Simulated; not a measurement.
# Ir2Mn6Cu2, PBE: a self-consistent calculation at fixed positions

Program: an electronic-structure code (development build), plane waves with its own PAW datasets. The cell is disordered. It was generated, and needn't be a real material.

## Input

Lengths are in Å, energies in eV and positions fractional. Keys for the starting density, mixing and convergence are left out.

```yaml
crystal:
  lattice:
    - [5.570269, -0.449191, 0.774874]
    - [0.027738, 5.152408, 0.092749]
    - [-0.655613, -0.338762, 4.500081]
  atoms:
    - { symbol: Ir, position: [0.203014, 0.931989, 0.125865] }
    - { symbol: Ir, position: [0.866515, 0.858213, 0.734407] }
    - { symbol: Mn, position: [0.910833, 0.210458, 0.337709] }
    - { symbol: Mn, position: [0.823305, 0.683835, 0.21483] }
    - { symbol: Mn, position: [0.145638, 0.467522, 0.992651] }
    - { symbol: Mn, position: [0.172408, 0.613078, 0.501563] }
    - { symbol: Mn, position: [0.569478, 0.477417, 0.612526] }
    - { symbol: Mn, position: [0.596062, 0.150676, 0.966635] }
    - { symbol: Cu, position: [0.550498, 0.96283, 0.427015] }
    - { symbol: Cu, position: [0.221936, 0.120544, 0.656959] }
kpoints:
  mp_grid: { grid: [3, 4, 4], shift: [0.5, 0.5, 0.5] }
magnetization:
  spin_polarized: false
scf:
  occupations: { method: fermi_dirac }
  lower_state_search: "off"
hamiltonian:
  pseudopotentials: { kind: paw }
  xc: pbe
basis:
  ecutwfc: 420
```

## Result

- Free energy: -60507.5597 eV per cell, -6050.7560 eV per atom (its zero depends on the PAW datasets)
- Energy extrapolated to zero smearing: -60507.2927 eV per cell
- Valence electrons: 162
- k-points at the start of the run: 24
- Spin: not polarised

Electrons near each atom are the smooth valence density's integral over a sphere (radii in Å: Ir 1.40, Mn 1.40, Cu 1.40). The spheres may overlap, only waves up to 11 Å⁻¹ are summed, and the values aren't ionic charges.

| Atom | Electrons |
|---|---|
| Ir 1 | 16.38 |
| Ir 2 | 16.39 |
| Mn 3 | 14.95 |
| Mn 4 | 15.09 |
| Mn 5 | 14.85 |
| Mn 6 | 15.07 |
| Mn 7 | 14.56 |
| Mn 8 | 14.78 |
| Cu 9 | 19.34 |
| Cu 10 | 19.37 |

Long-wave Fourier components of the smooth valence density, as its integral over the cell times exp(-iG·r), in electrons:

| h k l | d, Å | Re | Im |
|---|---|---|---|
| 1 0 0 | 5.627 | 8.88 | -4.90 |
| 0 1 0 | 5.131 | 20.6 | 1.55 |
| 0 0 1 | 4.553 | -17.3 | -1.25 |
| 1 -1 0 | 3.935 | -3.80 | -7.19 |
| 1 1 0 | 3.663 | -17.0 | 10.5 |
| 1 0 -1 | 3.547 | -0.18 | 5.82 |
| 1 0 1 | 3.531 | 19.5 | -9.09 |
| 0 1 -1 | 3.507 | -11.9 | -2.40 |
| 0 1 1 | 3.312 | 5.45 | -6.06 |
| 1 -1 1 | 3.039 | 3.47 | 16.3 |
| 1 -1 -1 | 2.919 | -13.7 | -34.2 |
| 1 1 -1 | 2.917 | 8.33 | 8.88 |
| 2 0 0 | 2.814 | -10.4 | -27.1 |
| 1 1 1 | 2.794 | -11.3 | 15.4 |

This state isn't known to be the ground state.
